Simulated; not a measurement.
# EuCuPb3, HSE06: a self-consistent calculation at fixed positions

Program: an electronic-structure code (development build), plane waves with its own PAW datasets. The cell is a known structure type with other elements put in, then strained and with its atoms displaced. It was generated, and needn't be a real material.

## Input

Lengths are in Å, energies in eV and positions fractional. Keys for the starting density, mixing and convergence are left out.

```yaml
crystal:
  lattice:
    - [-0.091192, 4.645213, -0.104295]
    - [4.989083, -0.091192, 0.019294]
    - [2.424731, 2.407901, -6.115703]
  atoms:
    - { symbol: Eu, position: [0.142012, 0.143197, 0.725825], spin: 7.0 }
    - { symbol: Cu, position: [0.530037, 0.529132, 0.968045], spin: 1.0 }
    - { symbol: Pb, position: [0.890004, 0.376258, 0.226352] }
    - { symbol: Pb, position: [0.388448, 0.884238, 0.231368] }
    - { symbol: Pb, position: [0.767523, 0.745405, 0.492558] }
kpoints:
  mp_grid: { grid: [3, 2, 2], shift: [0, 0, 0] }
magnetization:
  spin_polarized: true
scf:
  occupations: { method: fermi_dirac }
hamiltonian:
  pseudopotentials: { kind: paw }
  xc: hse06
basis:
  ecutwfc: 420
```

## Result

The hybrid ran on the mesh above. Its free energy and density were then corrected to a 4×4×3 mesh, by adding the change that a PBE run showed between the two meshes.

- Free energy: -51123.1882 eV per cell, -10224.6376 eV per atom (its zero depends on the PAW datasets)
- Valence electrons: 78
- k-points at the start of the run: 8
- Spin: collinear
- Total spin moment of the cell: about 7.1 μB

Electrons near each atom are the smooth valence density's integral over a sphere (radii in Å: Eu 1.40, Cu 1.40, Pb 1.40). The spheres may overlap, only waves up to 11 Å⁻¹ are summed, and the values aren't ionic charges. The spin moments are the program's own, from other spheres that don't overlap.

| Atom | Electrons | Spin moment, μB |
|---|---|---|
| Eu 1 | 14.77 | 7.02 |
| Cu 2 | 18.32 | 0.01 |
| Pb 3 | 12.11 | 0.02 |
| Pb 4 | 12.16 | 0.01 |
| Pb 5 | 12.22 | 0.00 |

Long-wave Fourier components of the smooth valence density, as its integral over the cell times exp(-iG·r), in electrons:

| h k l | d, Å | Re | Im |
|---|---|---|---|
| 0 0 1 | 6.069 | 6.56 | -6.19 |
| 0 1 0 | 4.623 | -8.58 | 3.07 |
| 0 1 1 | 4.602 | -7.91 | -1.95 |
| 1 0 1 | 4.398 | -8.72 | -0.97 |
| 1 0 0 | 4.272 | -7.38 | 3.39 |
| 1 -1 0 | 3.462 | 17.7 | -0.21 |
| 1 1 1 | 3.335 | 17.2 | -3.79 |
| 0 1 -1 | 3.152 | -22.7 | -7.24 |
| 0 1 2 | 3.132 | -24.6 | 10.7 |
| 1 0 2 | 3.118 | -22.5 | 10.1 |
| 1 -1 1 | 3.057 | 4.08 | 28.6 |
| 0 0 2 | 3.034 | -2.90 | -0.45 |
| 1 0 -1 | 2.985 | -22.8 | -6.62 |
| 1 -1 -1 | 2.960 | 2.78 | -25.7 |

This state isn't known to be the ground state.
